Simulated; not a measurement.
# LaBi2O4I, PBE: a self-consistent calculation at fixed positions

Program: an electronic-structure code (development build), plane waves with its own PAW datasets. The cell is strained, with displaced atoms. It was generated, and needn't be a real material.

## Input

Lengths are in Å, energies in eV and positions fractional. Keys for the starting density, mixing and convergence are left out.

```yaml
crystal:
  lattice:
    - [3.993301, -0.019891, -0.006746]
    - [-0.019891, 4.088156, -0.028468]
    - [-0.01628, -0.068704, 9.872511]
  atoms:
    - { symbol: La, position: [0.998154, 0.019418, 0.004273] }
    - { symbol: Bi, position: [0.504203, 0.517025, 0.735036] }
    - { symbol: Bi, position: [0.502916, 0.491182, 0.266055] }
    - { symbol: O, position: [0.518615, 0.006462, 0.85187] }
    - { symbol: O, position: [0.999809, 0.48485, 0.847769] }
    - { symbol: O, position: [0.487494, 0.003449, 0.153028] }
    - { symbol: O, position: [0.99143, 0.486286, 0.155339] }
    - { symbol: I, position: [0.010158, 0.01106, 0.501223] }
kpoints:
  mp_grid: { grid: [5, 5, 2], shift: [0.5, 0.5, 0.5] }
magnetization:
  spin_polarized: false
scf:
  occupations: { method: fermi_dirac }
  lower_state_search: "off"
hamiltonian:
  pseudopotentials: { kind: paw }
  xc: pbe
basis:
  ecutwfc: 420
```

## Result

- Free energy: -40830.8400 eV per cell, -5103.8550 eV per atom (its zero depends on the PAW datasets)
- Energy extrapolated to zero smearing: -40830.8400 eV per cell
- Valence electrons: 82
- k-points at the start of the run: 25
- Spin: not polarised

Electrons near each atom are the smooth valence density's integral over a sphere (radii in Å: La 1.40, Bi 1.40, O 0.95, I 1.40). The spheres may overlap, only waves up to 11 Å⁻¹ are summed, and the values aren't ionic charges.

| Atom | Electrons |
|---|---|
| La 1 | 8.24 |
| Bi 2 | 12.61 |
| Bi 3 | 12.63 |
| O 4 | 5.63 |
| O 5 | 5.63 |
| O 6 | 5.64 |
| O 7 | 5.66 |
| I 8 | 15.11 |

Long-wave Fourier components of the smooth valence density, as the integral over the cell of the density times exp(-iG·r), in electrons:

| h k l | d, Å | Re | Im |
|---|---|---|---|
| 0 0 1 | 9.872 | 4.60 | -0.29 |
| 0 0 2 | 4.936 | -8.56 | -0.24 |
| 0 1 0 | 4.088 | -1.33 | -2.38 |
| 1 0 0 | 3.993 | -1.36 | 0.20 |
| 0 1 -1 | 3.796 | -2.80 | -0.54 |
| 0 1 1 | 3.758 | -5.65 | -0.66 |
| 1 0 -1 | 3.706 | -3.88 | 1.07 |
| 1 0 1 | 3.697 | -5.17 | 1.06 |
| 0 0 3 | 3.291 | -19.7 | 0.52 |
| 0 1 -2 | 3.170 | 31.1 | -0.81 |
| 0 1 2 | 3.127 | 31.4 | -1.76 |
| 1 0 -2 | 3.110 | 30.9 | -0.58 |
| 1 0 2 | 3.099 | 29.5 | -1.58 |
| 1 -1 0 | 2.871 | 10.8 | 1.07 |

This state isn't known to be the ground state.
